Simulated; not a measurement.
# Ti2Pr2Ge2, a composed functional: a self-consistent calculation at fixed positions

Program: an electronic-structure code (development build), plane waves with its own PAW datasets. The cell matches entry 1526895 of the Crystallography Open Database, at 0.981 times its volume per atom.

## Input

Lengths are in Å, energies in eV and positions fractional. Keys for the starting density, mixing and convergence are left out.

```yaml
crystal:
  lattice:
    - [4.09082068, 0.0, 0.0]
    - [0.0, 4.09082068, 0.0]
    - [0.0, 0.0, 7.82194326]
  atoms:
    - { symbol: Ti, position: [0.75, 0.25, 0.0], spin: 1.0 }
    - { symbol: Ti, position: [0.25, 0.75, 0.0], spin: 1.0 }
    - { symbol: Pr, position: [0.25, 0.25, 0.65], spin: 2.0 }
    - { symbol: Pr, position: [0.75, 0.75, 0.35], spin: 2.0 }
    - { symbol: Ge, position: [0.25, 0.25, 0.222], spin: 0.0 }
    - { symbol: Ge, position: [0.75, 0.75, 0.778], spin: 0.0 }
kpoints:
  mp_grid: { grid: [5, 5, 3], shift: [0.0, 0.0, 0.0] }
magnetization:
  spin_polarized: true
scf:
  occupations: { method: fermi_dirac }
hamiltonian:
  pseudopotentials: { kind: paw }
  xc:
    exchange: { pbe: { weight: 1.0, kappa: 0.794, mu: 0.1432 } }
    correlation: pbe
basis:
  ecutwfc: 420
```

## Result

- Free energy: -27176.1802 eV per cell, -4529.3634 eV per atom (its zero depends on the PAW datasets)
- Energy extrapolated to zero smearing: -27175.8525 eV per cell
- Valence electrons: 78
- k-points at the start of the run: 38 (the crystal's symmetry wasn't imposed)
- Spin: collinear
- Total spin moment of the cell: about 5.2 μB

Electrons near each atom are the smooth valence density's integral over a sphere (radii in Å: Ti 1.40, Pr 1.40, Ge 1.40). The spheres may overlap, only waves up to 11 Å⁻¹ are summed, and the values aren't ionic charges. The spin moments are the program's own, from other spheres that don't overlap.

| Atom | Electrons | Spin moment, μB |
|---|---|---|
| Ti 1 | 10.95 | -0.03 |
| Ti 2 | 10.95 | -0.03 |
| Pr 3 | 10.47 | 2.18 |
| Pr 4 | 10.47 | 2.18 |
| Ge 5 | 13.18 | -0.03 |
| Ge 6 | 13.18 | -0.03 |

Long-wave Fourier components of the smooth valence density, as its integral over the cell times exp(-iG·r), in electrons:

| h k l | d, Å | Re | Im |
|---|---|---|---|
| 0 0 1 | 7.822 | 13.4 | 0.00 |
| 0 0 2 | 3.911 | -8.22 | 0.00 |
| 0 1 1 | 3.625 | -9.64 | 0.00 |
| 0 1 -1 | 3.625 | 9.64 | 0.00 |
| 1 0 1 | 3.625 | -9.64 | 0.00 |
| 1 0 -1 | 3.625 | 9.64 | 0.00 |
| 1 1 0 | 2.893 | -15.6 | 0.01 |
| 1 -1 0 | 2.893 | 15.6 | 0.00 |
| 0 1 2 | 2.827 | -16.1 | 0.01 |
| 0 1 -2 | 2.827 | 16.1 | -0.01 |
| 1 0 2 | 2.827 | -16.1 | 0.01 |
| 1 0 -2 | 2.827 | 16.1 | -0.01 |
| 1 1 1 | 2.713 | 15.7 | -0.01 |
| 1 1 -1 | 2.713 | 15.7 | -0.01 |

This state isn't known to be the ground state. An open f shell has many self-consistent states, and a run often ends in a higher one.
